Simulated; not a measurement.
# NaCa7S8, LDA: a self-consistent calculation at fixed positions

Program: an electronic-structure code (development build), plane waves with its own PAW datasets. The cell is a crystal's, with a point defect. It was generated, and needn't be a real material.

## Input

Lengths are in Å, energies in eV and positions fractional. Keys for the starting density, mixing and convergence are left out.

```yaml
crystal:
  lattice:
    - [0.0, 5.73724003, 5.73724003]
    - [5.73724003, 0.0, 5.73724003]
    - [5.73724003, 5.73724003, 0.0]
  atoms:
    - { symbol: Na, position: [0.0, 0.0, 0.0] }
    - { symbol: Ca, position: [0.0, 0.0, 0.5] }
    - { symbol: Ca, position: [0.0, 0.5, 0.0] }
    - { symbol: Ca, position: [0.0, 0.5, 0.5] }
    - { symbol: Ca, position: [0.5, 0.0, 0.0] }
    - { symbol: Ca, position: [0.5, 0.0, 0.5] }
    - { symbol: Ca, position: [0.5, 0.5, 0.0] }
    - { symbol: Ca, position: [0.5, 0.5, 0.5] }
    - { symbol: S, position: [0.25, 0.25, 0.25] }
    - { symbol: S, position: [0.25, 0.25, 0.75], spin: 0.1667 }
    - { symbol: S, position: [0.25, 0.75, 0.25], spin: 0.1667 }
    - { symbol: S, position: [0.25, 0.75, 0.75], spin: 0.1667 }
    - { symbol: S, position: [0.75, 0.25, 0.25], spin: 0.1667 }
    - { symbol: S, position: [0.75, 0.25, 0.75], spin: 0.1667 }
    - { symbol: S, position: [0.75, 0.75, 0.25], spin: 0.1667 }
    - { symbol: S, position: [0.75, 0.75, 0.75] }
kpoints:
  mp_grid: { grid: [3, 3, 3], shift: [0.0, 0.0, 0.0] }
magnetization:
  spin_polarized: true
scf:
  occupations: { method: fermi_dirac }
hamiltonian:
  pseudopotentials: { kind: paw }
  xc: lda
basis:
  ecutwfc: 420
```

## Result

- Free energy: -20863.2850 eV per cell, -1303.9553 eV per atom (its zero depends on the PAW datasets)
- Energy extrapolated to zero smearing: -20863.1874 eV per cell
- Valence electrons: 127
- k-points at the start of the run: 4
- Spin: collinear, with every site's spin moment under 0.01 μB

Electrons near each atom are the smooth valence density's integral over a sphere (radii in Å: Na 1.40, Ca 1.40, S 1.32). The spheres may overlap, only waves up to 11 Å⁻¹ are summed, and the values aren't ionic charges.

| Atom | Electrons |
|---|---|
| Na 1 | 8.32 |
| Ca 2 | 8.45 |
| Ca 3 | 8.45 |
| Ca 4 | 8.45 |
| Ca 5 | 8.45 |
| Ca 6 | 8.45 |
| Ca 7 | 8.45 |
| Ca 8 | 8.47 |
| S 9 | 5.33 |
| S 10 | 5.29 |
| S 11 | 5.29 |
| S 12 | 5.29 |
| S 13 | 5.29 |
| S 14 | 5.29 |
| S 15 | 5.29 |
| S 16 | 5.33 |

Long-wave Fourier components of the smooth valence density, as its integral over the cell times exp(-iG·r), in electrons:

| h k l | d, Å | Re | Im |
|---|---|---|---|
| 0 0 1 | 6.625 | -0.28 | 0.00 |
| 0 1 0 | 6.625 | -0.28 | 0.00 |
| 1 0 0 | 6.625 | -0.28 | 0.00 |
| 1 1 1 | 6.625 | -0.28 | 0.00 |
| 0 1 1 | 5.737 | -0.02 | 0.00 |
| 1 0 1 | 5.737 | -0.02 | 0.00 |
| 1 1 0 | 5.737 | -0.02 | 0.00 |
| 0 1 -1 | 4.057 | 0.51 | 0.00 |
| 1 0 -1 | 4.057 | 0.51 | 0.00 |
| 1 1 2 | 4.057 | 0.51 | 0.00 |
| 1 -1 0 | 4.057 | 0.51 | 0.00 |
| 1 2 1 | 4.057 | 0.51 | 0.00 |
| 2 1 1 | 4.057 | 0.51 | 0.00 |
| 0 1 2 | 3.460 | 0.79 | 0.00 |

This state isn't known to be the ground state.
